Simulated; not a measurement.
# N2Ir2Ba, r2SCAN with spin-orbit coupling: a self-consistent calculation at fixed positions

Program: an electronic-structure code (development build), plane waves with its own PAW datasets. The cell is a known structure type with other elements put in, at an estimated volume. It was generated, and needn't be a real material.

## Input

Lengths are in Å, energies in eV and positions fractional. Keys for the starting density, mixing and convergence are left out.

```yaml
crystal:
  lattice:
    - [0.0, 3.653282, 0.0]
    - [3.653282, 0.0, 0.0]
    - [1.826641, 1.826641, -5.819698]
  atoms:
    - { symbol: "N", position: [0.3523, 0.3523, 0.2954] }
    - { symbol: "N", position: [0.6477, 0.6477, 0.7046] }
    - { symbol: Ir, position: [0.75, 0.25, 0.5], spin: 1, spin_axis: [0.28688, 0.28688, -0.914] }
    - { symbol: Ir, position: [0.25, 0.75, 0.5], spin: -1, spin_axis: [0.28688, 0.28688, -0.914] }
    - { symbol: Ba, position: [0.0, 0.0, 0.0] }
kpoints:
  mp_grid: { grid: [5, 5, 3], shift: [0.5, 0.5, 0.0] }
magnetization:
  noncollinear: true
  spin_orbit: true
scf:
  occupations: { method: methfessel_paxton, width: 0.0852 }
hamiltonian:
  pseudopotentials: { kind: paw_fr }
  xc: r2scan
basis:
  ecutwfc: 500
```

## Result

- Free energy: -30566.2123 eV per cell, -6113.2425 eV per atom (its zero depends on the PAW datasets)
- Energy extrapolated to zero smearing: -30566.2102 eV per cell
- Valence electrons: 54
- k-points at the start of the run: 45
- Spin: spinor wavefunctions, with every site's spin moment under 0.01 μB

Electrons near each atom are the smooth valence density's integral over a sphere (radii in Å: N 1.02, Ir 1.40, Ba 1.40). The spheres may overlap, only waves up to 11 Å⁻¹ are summed, and the values aren't ionic charges.

| Atom | Electrons |
|---|---|
| N 1 | 4.76 |
| N 2 | 4.76 |
| Ir 3 | 16.37 |
| Ir 4 | 16.37 |
| Ba 5 | 7.42 |

Long-wave Fourier components of the smooth valence density, as its integral over the cell times exp(-iG·r), in electrons:

| h k l | d, Å | Re | Im |
|---|---|---|---|
| 0 0 1 | 5.820 | -24.5 | 0.00 |
| 0 1 0 | 3.486 | -0.15 | 0.00 |
| 0 1 1 | 3.486 | -0.15 | 0.00 |
| 1 0 0 | 3.486 | -0.15 | 0.00 |
| 1 0 1 | 3.486 | -0.15 | 0.00 |
| 0 0 2 | 2.910 | 16.7 | 0.00 |
| 0 1 -1 | 2.660 | 8.06 | 0.00 |
| 1 0 -1 | 2.660 | 8.06 | 0.00 |
| 0 1 2 | 2.660 | 8.06 | 0.00 |
| 1 0 2 | 2.660 | 8.06 | 0.00 |
| 1 1 1 | 2.583 | -8.56 | 0.00 |
| 1 -1 0 | 2.583 | -8.56 | 0.00 |
| 1 1 0 | 2.361 | 15.6 | 0.00 |
| 1 1 2 | 2.361 | 15.6 | 0.00 |

This state isn't known to be the ground state.
